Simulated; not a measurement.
# Cl3CsTi, a composed functional: a self-consistent calculation at fixed positions

Program: an electronic-structure code (development build), plane waves with its own PAW datasets. The cell is a known structure type with other elements put in, at an estimated volume. It was generated, and needn't be a real material.

## Input

Lengths are in Å, energies in eV and positions fractional. Keys for the starting density, mixing and convergence are left out.

```yaml
crystal:
  lattice:
    - [3.74215201, 2.16052828, 3.16682939]
    - [-3.74215201, 2.16052828, 3.16682939]
    - [0.0, -4.32106651, 3.16682939]
  atoms:
    - { symbol: Cl, position: [0.50693, 0.99874, 0.50693] }
    - { symbol: Cl, position: [0.50693, 0.50693, 0.99874] }
    - { symbol: Cl, position: [0.99874, 0.50693, 0.50693] }
    - { symbol: Cs, position: [0.01, 0.01, 0.01] }
    - { symbol: Ti, position: [0.53943, 0.53943, 0.53943], spin: 1.0 }
kpoints:
  mp_grid: { grid: [4, 4, 4], shift: [0, 0, 0] }
magnetization:
  spin_polarized: true
scf:
  occupations: { method: gaussian, width: 0.072 }
hamiltonian:
  pseudopotentials: { kind: paw }
  xc:
    exchange: pbe
    correlation: pbe
    exx: { coeff: 0.284, omega: 0.134 }
basis:
  ecutwfc: 420
```

## Result

- Free energy: -11425.5746 eV per cell, -2285.1149 eV per atom (its zero depends on the PAW datasets)
- Energy extrapolated to zero smearing: -11425.5746 eV per cell
- Valence electrons: 42
- k-points at the start of the run: 13
- Spin: collinear
- Total spin moment of the cell: about 2.0 μB

Electrons near each atom are the smooth valence density's integral over a sphere (radii in Å: Cl 1.28, Cs 1.40, Ti 1.40). The spheres may overlap, only waves up to 11 Å⁻¹ are summed, and the values aren't ionic charges. The spin moments are the program's own, from other spheres that don't overlap.

| Atom | Electrons | Spin moment, μB |
|---|---|---|
| Cl 1 | 6.26 | 0.01 |
| Cl 2 | 6.26 | 0.01 |
| Cl 3 | 6.26 | 0.01 |
| Cs 4 | 6.68 | 0.00 |
| Ti 5 | 10.60 | 1.57 |

Long-wave Fourier components of the smooth valence density, as its integral over the cell times exp(-iG·r), in electrons:

| h k l | d, Å | Re | Im |
|---|---|---|---|
| 0 1 0 | 5.354 | -9.15 | 2.59 |
| 1 0 0 | 5.354 | -9.15 | 2.59 |
| 0 0 1 | 5.354 | -9.15 | 2.59 |
| 0 1 1 | 3.831 | 7.14 | -4.76 |
| 1 0 1 | 3.831 | 7.14 | -4.76 |
| 1 1 0 | 3.831 | 7.14 | -4.76 |
| 1 -1 0 | 3.742 | 8.04 | 0.00 |
| 0 1 -1 | 3.742 | 8.04 | 0.00 |
| 1 0 -1 | 3.742 | 8.04 | 0.00 |
| 1 1 1 | 3.167 | 9.13 | 3.74 |
| 1 1 -1 | 3.067 | 6.89 | 1.39 |
| 1 -1 1 | 3.067 | 6.89 | 1.39 |
| 1 -1 -1 | 3.067 | 6.89 | -1.39 |
| 0 2 0 | 2.677 | 16.9 | -3.92 |

This state isn't known to be the ground state.
